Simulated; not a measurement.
# Ni12Pu3, a composed functional: a self-consistent calculation at fixed positions

Program: an electronic-structure code (development build), plane waves with its own PAW datasets. The cell matches entry 2310178 of the Crystallography Open Database, at 1.005 times its volume per atom.

## Input

Lengths are in Å, energies in eV and positions fractional. Keys for the starting density, mixing and convergence are left out.

```yaml
crystal:
  lattice:
    - [2.43914042, 4.2371926, 0.0]
    - [2.43914042, -4.2371926, 0.0]
    - [1.7864024, 0.0, -10.13117759]
  atoms:
    - { symbol: Ni, position: [0.5712, 0.5712, 0.8013] }
    - { symbol: Ni, position: [0.4288, 0.4288, 0.1987] }
    - { symbol: Ni, position: [0.5706, 0.0692, 0.8007] }
    - { symbol: Ni, position: [0.9308, 0.4294, 0.1993] }
    - { symbol: Ni, position: [0.4294, 0.9308, 0.1993] }
    - { symbol: Ni, position: [0.0692, 0.5706, 0.8007] }
    - { symbol: Pu, position: [0.1263, 0.1263, 0.6448] }
    - { symbol: Pu, position: [0.8737, 0.8737, 0.3552] }
    - { symbol: Ni, position: [0.3331, 0.6669, 0.0] }
    - { symbol: Ni, position: [0.6669, 0.3331, 0.0] }
    - { symbol: Pu, position: [0.0, 0.0, 0.0] }
    - { symbol: Ni, position: [0.4722, 0.8122, 0.5934] }
    - { symbol: Ni, position: [0.1878, 0.5278, 0.4066] }
    - { symbol: Ni, position: [0.5278, 0.1878, 0.4066] }
    - { symbol: Ni, position: [0.8122, 0.4722, 0.5934] }
kpoints:
  mp_grid: { grid: [4, 4, 2], shift: [0.0, 0.0, 0.5] }
magnetization:
  spin_polarized: false
scf:
  occupations: { method: fermi_dirac }
  lower_state_search: standard
hamiltonian:
  pseudopotentials: { kind: paw }
  xc: { exchange: r2scan, correlation: pbe }
basis:
  ecutwfc: 500
```

## Result

- Free energy: -115359.8929 eV per cell, -7690.6595 eV per atom (its zero depends on the PAW datasets)
- Energy extrapolated to zero smearing: -115359.3356 eV per cell
- Valence electrons: 264
- k-points at the start of the run: 16 (the crystal's symmetry wasn't imposed)
- Spin: not polarised

Electrons near each atom are the smooth valence density's integral over a sphere (radii in Å: Ni 1.38, Pu 1.40). The spheres may overlap, only waves up to 11 Å⁻¹ are summed, and the values aren't ionic charges.

| Atom | Electrons |
|---|---|
| Ni 1 | 17.97 |
| Ni 2 | 17.97 |
| Ni 3 | 17.99 |
| Ni 4 | 17.99 |
| Ni 5 | 17.99 |
| Ni 6 | 17.99 |
| Pu 7 | 13.20 |
| Pu 8 | 13.20 |
| Ni 9 | 17.95 |
| Ni 10 | 17.95 |
| Pu 11 | 13.20 |
| Ni 12 | 17.81 |
| Ni 13 | 17.81 |
| Ni 14 | 17.81 |
| Ni 15 | 17.81 |

Long-wave Fourier components of the smooth valence density, as the integral over the cell of the density times exp(-iG·r), in electrons:

| h k l | d, Å | Re | Im |
|---|---|---|---|
| 0 0 1 | 10.131 | 6.34 | 0.00 |
| 0 0 2 | 5.066 | -14.5 | 0.00 |
| 1 -1 0 | 4.237 | -48.4 | 0.00 |
| 0 1 0 | 4.179 | -36.9 | 0.00 |
| 1 0 0 | 4.179 | -36.9 | 0.00 |
| 0 1 1 | 4.087 | -21.3 | 0.00 |
| 1 0 1 | 4.087 | -21.3 | 0.00 |
| 1 -1 1 | 3.909 | 0.16 | 0.00 |
| 1 -1 -1 | 3.909 | 0.17 | 0.00 |
| 0 1 -1 | 3.673 | 7.27 | 0.00 |
| 1 0 -1 | 3.673 | 7.27 | 0.00 |
| 0 1 2 | 3.493 | 5.62 | 0.00 |
| 1 0 2 | 3.493 | 5.62 | 0.00 |
| 0 0 3 | 3.377 | -6.84 | 0.00 |

This state isn't known to be the ground state. Spin polarisation was switched off, and a magnetic state may lie much lower.
